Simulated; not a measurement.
# TlPd3Si4O2N4, r2SCAN: a self-consistent calculation at fixed positions

Program: an electronic-structure code (development build), plane waves with its own PAW datasets. The cell is a stack of two films. It was generated, and needn't be a real material.

## Input

Lengths are in Å, energies in eV and positions fractional. Keys for the starting density, mixing and convergence are left out.

```yaml
crystal:
  lattice:
    - [4.74038, 0.123083, 0.125859]
    - [0.142285, 5.470836, -0.003906]
    - [0.188812, -0.005069, 7.145423]
  atoms:
    - { symbol: Tl, position: [0.742258, 0.931707, 0.177892] }
    - { symbol: Pd, position: [0.238307, 0.671447, 0.161123] }
    - { symbol: Pd, position: [0.286393, 0.159902, 0.171678] }
    - { symbol: Pd, position: [0.797551, 0.439195, 0.178845] }
    - { symbol: Si, position: [0.746174, 0.592948, 0.694873] }
    - { symbol: Si, position: [0.304199, 0.887222, 0.643631] }
    - { symbol: Si, position: [0.763509, 0.037239, 0.476916] }
    - { symbol: Si, position: [0.247245, 0.39442, 0.878829] }
    - { symbol: O, position: [0.792294, 0.331327, 0.544693] }
    - { symbol: O, position: [0.328805, 0.102256, 0.801161] }
    - { symbol: "N", position: [0.370687, 0.614487, 0.734815] }
    - { symbol: "N", position: [0.924287, 0.823045, 0.603005] }
    - { symbol: "N", position: [0.433042, 0.004862, 0.474917] }
    - { symbol: "N", position: [0.940081, 0.497503, 0.873887] }
kpoints:
  mp_grid: { grid: [4, 4, 3], shift: [0.0, 0.0, 0.5] }
magnetization:
  spin_polarized: false
scf:
  occupations: { method: fermi_dirac }
  lower_state_search: "off"
hamiltonian:
  pseudopotentials: { kind: paw }
  xc: r2scan
basis:
  ecutwfc: 500
```

## Result

- Free energy: -37649.4802 eV per cell, -2689.2486 eV per atom (its zero depends on the PAW datasets)
- Energy extrapolated to zero smearing: -37649.4388 eV per cell
- Valence electrons: 115
- k-points at the start of the run: 26
- Spin: not polarised

Electrons near each atom are the smooth valence density's integral over a sphere (radii in Å: Tl 1.40, Pd 1.40, Si 1.40, O 0.95, N 1.02). The spheres may overlap, only waves up to 11 Å⁻¹ are summed, and the values aren't ionic charges.

| Atom | Electrons |
|---|---|
| Tl 1 | 11.72 |
| Pd 2 | 17.40 |
| Pd 3 | 17.47 |
| Pd 4 | 17.28 |
| Si 5 | 5.69 |
| Si 6 | 6.85 |
| Si 7 | 6.19 |
| Si 8 | 5.99 |
| O 9 | 5.84 |
| O 10 | 5.93 |
| N 11 | 5.41 |
| N 12 | 5.37 |
| N 13 | 5.51 |
| N 14 | 5.32 |

Long-wave Fourier components of the smooth valence density, as its integral over the cell times exp(-iG·r), in electrons:

| h k l | d, Å | Re | Im |
|---|---|---|---|
| 0 0 1 | 7.138 | 15.7 | -29.6 |
| 0 1 0 | 5.465 | -3.46 | -1.36 |
| 1 0 0 | 4.731 | 0.82 | -6.46 |
| 0 1 -1 | 4.347 | -6.81 | -0.33 |
| 0 1 1 | 4.332 | -13.6 | -1.80 |
| 1 0 1 | 4.043 | 3.40 | -12.6 |
| 1 0 -1 | 3.850 | 2.06 | -10.2 |
| 1 1 0 | 3.673 | -9.32 | -7.33 |
| 0 0 2 | 3.569 | -24.9 | -38.9 |
| 1 -1 0 | 3.488 | -15.7 | -13.4 |
| 1 1 1 | 3.318 | -6.49 | 0.99 |
| 1 1 -1 | 3.215 | -4.97 | -1.86 |
| 1 -1 1 | 3.186 | -1.92 | 5.24 |
| 1 -1 -1 | 3.084 | 2.09 | -6.59 |

This state isn't known to be the ground state.
